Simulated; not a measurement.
# Ga2NaAl2, a composed functional: a self-consistent calculation at fixed positions

Program: an electronic-structure code (development build), plane waves with its own PAW datasets. The cell is a known structure type with other elements put in, at an estimated volume. It was generated, and needn't be a real material.

## Input

Lengths are in Å, energies in eV and positions fractional. Keys for the starting density, mixing and convergence are left out.

```yaml
crystal:
  lattice:
    - [0.0, 4.21029, 0.0]
    - [4.21029, 0.0, 0.0]
    - [2.105145, 2.105145, -5.42033]
  atoms:
    - { symbol: Ga, position: [0.38767, 0.38767, 0.22466] }
    - { symbol: Ga, position: [0.61233, 0.61233, 0.77534] }
    - { symbol: Na, position: [0.0, 0.0, 0.0] }
    - { symbol: Al, position: [0.75, 0.25, 0.5] }
    - { symbol: Al, position: [0.25, 0.75, 0.5] }
kpoints:
  mp_grid: { grid: [5, 5, 4], shift: [0.5, 0.5, 0.0] }
magnetization:
  spin_polarized: false
scf:
  occupations: { method: fermi_dirac }
  lower_state_search: "off"
hamiltonian:
  pseudopotentials: { kind: paw }
  xc: { exchange: r2scan, correlation: pbe }
basis:
  ecutwfc: 500
```

## Result

- Free energy: -10149.6819 eV per cell, -2029.9364 eV per atom (its zero depends on the PAW datasets)
- Energy extrapolated to zero smearing: -10149.6655 eV per cell
- Valence electrons: 41
- k-points at the start of the run: 33
- Spin: not polarised

Electrons near each atom are the smooth valence density's integral over a sphere (radii in Å: Ga 1.40, Na 1.40, Al 1.40). The spheres may overlap, only waves up to 11 Å⁻¹ are summed, and the values aren't ionic charges.

| Atom | Electrons |
|---|---|
| Ga 1 | 12.27 |
| Ga 2 | 12.27 |
| Na 3 | 8.27 |
| Al 4 | 2.17 |
| Al 5 | 2.17 |

Long-wave Fourier components of the smooth valence density, as its integral over the cell times exp(-iG·r), in electrons:

| h k l | d, Å | Re | Im |
|---|---|---|---|
| 0 0 1 | 5.420 | 7.94 | 0.00 |
| 0 1 0 | 3.925 | -8.51 | 0.00 |
| 0 1 1 | 3.925 | -8.51 | 0.00 |
| 1 0 0 | 3.925 | -8.51 | 0.00 |
| 1 0 1 | 3.925 | -8.51 | 0.00 |
| 1 1 1 | 2.977 | 23.8 | 0.00 |
| 1 -1 0 | 2.977 | 23.8 | 0.00 |
| 0 1 2 | 2.742 | 15.4 | 0.00 |
| 0 1 -1 | 2.742 | 15.4 | 0.00 |
| 1 0 2 | 2.742 | 15.4 | 0.00 |
| 1 0 -1 | 2.742 | 15.4 | 0.00 |
| 0 0 2 | 2.710 | -9.41 | 0.00 |
| 1 1 0 | 2.609 | 9.26 | 0.00 |
| 1 1 2 | 2.609 | 9.26 | 0.00 |

This state isn't known to be the ground state.
